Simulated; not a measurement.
# N4Be4Ca2, a composed functional: a self-consistent calculation at fixed positions

Program: an electronic-structure code (development build), plane waves with its own PAW datasets. The cell is a known structure type with other elements put in, at an estimated volume, with no exact symmetry. It was generated, and needn't be a real material.

## Input

Lengths are in Å, energies in eV and positions fractional. Keys for the starting density, mixing and convergence are left out.

```yaml
crystal:
  lattice:
    - [-2.84633398, 2.7734203, 3.42626639]
    - [2.82476146, -2.77397915, 3.40927941]
    - [2.85294635, 2.78059152, -3.42671846]
  atoms:
    - { symbol: "N", position: [0.32336, 0.851486, 0.170474] }
    - { symbol: "N", position: [0.836624, 0.68458, 0.49569] }
    - { symbol: "N", position: [0.624303, 0.130205, 0.798423] }
    - { symbol: "N", position: [0.163443, 0.328053, 0.499281] }
    - { symbol: Be, position: [0.923661, 0.393038, 0.286577] }
    - { symbol: Be, position: [0.387932, 0.152126, 0.512722] }
    - { symbol: Be, position: [0.148191, 0.630366, 0.73912] }
    - { symbol: Be, position: [0.615049, 0.885913, 0.516839] }
    - { symbol: Ca, position: [0.274557, 0.221242, 0.003921] }
    - { symbol: Ca, position: [0.752529, 0.723379, 0.997847] }
kpoints:
  mp_grid: { grid: [4, 4, 5], shift: [0.5, 0.0, 0.5] }
magnetization:
  spin_polarized: false
scf:
  occupations: { method: cold, width: 0.0284 }
  lower_state_search: "off"
hamiltonian:
  pseudopotentials: { kind: paw }
  xc: { exchange: { rpw86: 0.59, rpbe: 0.41 }, correlation: pbe }
basis:
  ecutwfc: 420
```

## Result

- Free energy: -5595.3310 eV per cell, -559.5331 eV per atom (its zero depends on the PAW datasets)
- Energy extrapolated to zero smearing: -5595.3310 eV per cell
- Valence electrons: 48
- k-points at the start of the run: 40
- Spin: not polarised

Electrons near each atom are the smooth valence density's integral over a sphere (radii in Å: N 1.02, Be 1.31, Ca 1.40). The spheres may overlap, only waves up to 11 Å⁻¹ are summed, and the values aren't ionic charges.

| Atom | Electrons |
|---|---|
| N 1 | 5.02 |
| N 2 | 5.00 |
| N 3 | 5.13 |
| N 4 | 5.21 |
| Be 5 | 3.73 |
| Be 6 | 4.32 |
| Be 7 | 3.63 |
| Be 8 | 4.13 |
| Ca 9 | 8.58 |
| Ca 10 | 8.54 |

Long-wave Fourier components of the smooth valence density, as the integral over the cell of the density times exp(-iG·r), in electrons:

| h k l | d, Å | Re | Im |
|---|---|---|---|
| 1 0 -1 | 4.381 | -0.80 | 0.78 |
| 0 1 0 | 4.354 | 1.81 | 0.45 |
| 0 1 -1 | 4.311 | 0.33 | 0.06 |
| 1 0 0 | 4.310 | -1.57 | -1.11 |
| 0 0 1 | 3.975 | 6.44 | 0.32 |
| 1 -1 0 | 3.966 | 7.54 | -4.00 |
| 1 1 -1 | 3.418 | 6.16 | -1.02 |
| 1 -1 -1 | 2.839 | 4.71 | -2.82 |
| 1 -1 1 | 2.777 | 3.71 | -3.72 |
| 1 1 -2 | 2.597 | -13.7 | -0.52 |
| 2 0 -1 | 2.594 | -13.7 | 0.42 |
| 1 1 0 | 2.586 | -15.4 | -0.12 |
| 0 2 -1 | 2.583 | -12.1 | -3.90 |
| 1 0 -2 | 2.377 | 7.62 | -0.45 |

This state isn't known to be the ground state.
